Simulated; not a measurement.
# MnRhSb, PBEsol: a self-consistent calculation at fixed positions

Program: an electronic-structure code (development build), plane waves with its own PAW datasets. The cell is a known structure type with other elements put in, then strained and with its atoms displaced. It was generated, and needn't be a real material.

## Input

Lengths are in Å, energies in eV and positions fractional. Keys for the starting density, mixing and convergence are left out.

```yaml
crystal:
  lattice:
    - [0.008497, 3.038974, 3.060111]
    - [3.090765, -0.017329, 3.085938]
    - [3.085419, 3.059453, -0.011982]
  atoms:
    - { symbol: Mn, position: [0.198923, 0.363037, 0.219253] }
    - { symbol: Rh, position: [0.523725, 0.360581, 0.501142] }
    - { symbol: Sb, position: [0.993797, 0.961835, 0.061801] }
kpoints:
  mp_grid: { grid: [5, 5, 5], shift: [0.0, 0.0, 0.5] }
magnetization:
  spin_polarized: false
scf:
  occupations: { method: fermi_dirac }
  lower_state_search: "off"
hamiltonian:
  pseudopotentials: { kind: paw }
  xc: pbesol
basis:
  ecutwfc: 420
```

## Result

- Free energy: -16613.3289 eV per cell, -5537.7763 eV per atom (its zero depends on the PAW datasets)
- Energy extrapolated to zero smearing: -16613.2583 eV per cell
- Valence electrons: 47
- k-points at the start of the run: 63
- Spin: not polarised

Electrons near each atom are the smooth valence density's integral over a sphere (radii in Å: Mn 1.40, Rh 1.40, Sb 1.40). The spheres may overlap, only waves up to 11 Å⁻¹ are summed, and the values aren't ionic charges.

| Atom | Electrons |
|---|---|
| Mn 1 | 15.09 |
| Rh 2 | 16.29 |
| Sb 3 | 13.42 |

Long-wave Fourier components of the smooth valence density, as its integral over the cell times exp(-iG·r), in electrons:

| h k l | d, Å | Re | Im |
|---|---|---|---|
| 0 1 0 | 3.568 | -5.53 | -15.5 |
| 0 0 1 | 3.559 | -0.57 | -14.9 |
| 1 1 1 | 3.541 | 3.16 | 2.08 |
| 1 0 0 | 3.528 | 1.69 | -8.59 |
| 0 1 1 | 3.084 | 6.74 | 12.4 |
| 1 1 0 | 3.079 | 7.02 | 13.8 |
| 1 0 1 | 3.058 | 9.98 | -10.0 |
| 1 2 1 | 2.184 | 11.1 | 1.94 |
| 0 1 -1 | 2.183 | 15.0 | 3.20 |
| 1 0 -1 | 2.174 | 21.4 | 2.64 |
| 1 1 2 | 2.172 | 19.5 | 1.82 |
| 1 -1 0 | 2.170 | 14.2 | -0.72 |
| 2 1 1 | 2.156 | 20.7 | 4.60 |
| 1 2 0 | 1.864 | 11.0 | -0.15 |

This state isn't known to be the ground state.
